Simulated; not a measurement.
# Er2Ge4, r2SCAN: a self-consistent calculation at fixed positions

Program: an electronic-structure code (development build), plane waves with its own PAW datasets. The cell is a known structure type with other elements put in, then strained and with its atoms displaced. It was generated, and needn't be a real material.

## Input

Lengths are in Å, energies in eV and positions fractional. Keys for the starting density, mixing and convergence are left out.

```yaml
crystal:
  lattice:
    - [-0.041449, 3.844942, 0.008464]
    - [3.914846, -0.041449, -0.02073]
    - [1.972583, 1.887095, -6.847173]
  atoms:
    - { symbol: Er, position: [0.009211, 0.009722, 0.997522] }
    - { symbol: Er, position: [0.763887, 0.237413, 0.496373] }
    - { symbol: Ge, position: [0.40009, 0.417287, 0.165555] }
    - { symbol: Ge, position: [0.170919, 0.651574, 0.674763] }
    - { symbol: Ge, position: [0.324188, 0.844362, 0.345846] }
    - { symbol: Ge, position: [0.573576, 0.563983, 0.842338] }
kpoints:
  mp_grid: { grid: [5, 5, 3], shift: [0.5, 0.5, 0.0] }
magnetization:
  spin_polarized: false
scf:
  occupations: { method: fermi_dirac }
  lower_state_search: standard
hamiltonian:
  pseudopotentials: { kind: paw }
  xc: r2scan
basis:
  ecutwfc: 500
```

## Result

- Free energy: -41406.3354 eV per cell, -6901.0559 eV per atom (its zero depends on the PAW datasets)
- Valence electrons: 100
- Spin: not polarised

Electrons near each atom are the smooth valence density's integral over a sphere (radii in Å: Er 1.40, Ge 1.40). The spheres may overlap, only waves up to 11 Å⁻¹ are summed, and the values aren't ionic charges.

| Atom | Electrons |
|---|---|
| Er 1 | 20.19 |
| Er 2 | 20.20 |
| Ge 3 | 13.62 |
| Ge 4 | 13.68 |
| Ge 5 | 13.58 |
| Ge 6 | 13.73 |

Long-wave Fourier components of the smooth valence density, as its integral over the cell times exp(-iG·r), in electrons:

| h k l | d, Å | Re | Im |
|---|---|---|---|
| 0 0 1 | 6.841 | 0.42 | 0.36 |
| 0 1 1 | 3.773 | -4.65 | -4.67 |
| 0 1 0 | 3.753 | -1.80 | -0.83 |
| 1 0 0 | 3.705 | -0.24 | -5.24 |
| 1 0 1 | 3.697 | -2.93 | 0.13 |
| 0 0 2 | 3.420 | 12.4 | 2.98 |
| 0 1 2 | 2.986 | 16.5 | -12.6 |
| 0 1 -1 | 2.955 | 11.6 | 14.3 |
| 1 0 -1 | 2.945 | 12.4 | -14.2 |
| 1 0 2 | 2.933 | 13.2 | 14.1 |
| 1 -1 0 | 2.772 | 0.27 | 2.74 |
| 1 1 1 | 2.714 | -0.16 | 1.20 |
| 1 -1 -1 | 2.579 | 44.7 | -1.50 |
| 1 -1 1 | 2.560 | 43.3 | -2.06 |

This state isn't known to be the ground state.
